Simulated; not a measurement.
# LaO3Mn, PBE +U: a self-consistent calculation at fixed positions

Program: an electronic-structure code (development build), plane waves with its own PAW datasets. The cell is a slab in vacuum. It was generated, and needn't be a real material.

## Input

Lengths are in Å, energies in eV and positions fractional. Keys for the starting density, mixing and convergence are left out.

```yaml
crystal:
  lattice:
    - [3.840004, 0.0, 0.0]
    - [0.124648, -3.749365, 0.0]
    - [0.0, 0.0, 14.351655]
  atoms:
    - { symbol: La, position: [0.000618, 0.987104, 0.066704] }
    - { symbol: O, position: [0.064721, 0.46342, 0.190457] }
    - { symbol: O, position: [0.471813, 0.430881, 0.063268] }
    - { symbol: O, position: [0.526668, 0.979353, 0.202624] }
    - { symbol: Mn, position: [0.486076, 0.496023, 0.20156] }
kpoints:
  mp_grid: { grid: [5, 5, 1], shift: [0.0, 0.0, 0.0] }
magnetization:
  spin_polarized: true
scf:
  occupations: { method: fermi_dirac }
hamiltonian:
  pseudopotentials: { kind: paw }
  xc: pbe
  hubbard:
    projectors: all-electron-ortho-atomic
    sites: [{ species: Mn, l: d, u_eff: 3.47 }]
basis:
  ecutwfc: 420
```

## Result

- Free energy: -11852.0378 eV per cell, -2370.4076 eV per atom (its zero depends on the PAW datasets)
- Energy extrapolated to zero smearing: -11852.0368 eV per cell
- Valence electrons: 44
- k-points at the start of the run: 13
- Spin: collinear
- Total spin moment of the cell: about 4.0 μB

Electrons near each atom are the smooth valence density's integral over a sphere (radii in Å: La 1.40, O 0.95, Mn 1.40). The spheres may overlap, only waves up to 11 Å⁻¹ are summed, and the values aren't ionic charges. The spin moments are the program's own, from other spheres that don't overlap.

| Atom | Electrons | Spin moment, μB |
|---|---|---|
| La 1 | 8.15 | 0.04 |
| O 2 | 5.82 | 0.01 |
| O 3 | 5.63 | 0.03 |
| O 4 | 5.71 | 0.01 |
| Mn 5 | 15.86 | 2.81 |

Eigenvalues of the Hubbard occupation matrices (spin up; spin down):

- Mn 5 3d: 0.48 0.95 0.98 0.99 0.99; 0.08 0.10 0.14 0.16 0.28

Long-wave Fourier components of the smooth valence density, as its integral over the cell times exp(-iG·r), in electrons:

| h k l | d, Å | Re | Im |
|---|---|---|---|
| 0 0 1 | 14.352 | 23.2 | -31.9 |
| 0 0 2 | 7.176 | -10.4 | -25.9 |
| 0 0 3 | 4.784 | -14.9 | 1.61 |
| 1 0 0 | 3.838 | -11.3 | -3.14 |
| 0 1 0 | 3.749 | -10.5 | -2.50 |
| 1 0 1 | 3.708 | -5.32 | 9.25 |
| 1 0 -1 | 3.708 | -0.58 | -12.5 |
| 0 1 1 | 3.628 | -4.53 | 8.12 |
| 0 1 -1 | 3.628 | -1.89 | -11.9 |
| 0 0 4 | 3.588 | 5.50 | 9.81 |
| 1 0 2 | 3.384 | 7.32 | 6.57 |
| 1 0 -2 | 3.384 | 11.4 | -4.76 |
| 0 1 2 | 3.323 | 6.57 | 5.57 |
| 0 1 -2 | 3.323 | 9.96 | -7.01 |

This state isn't known to be the ground state.
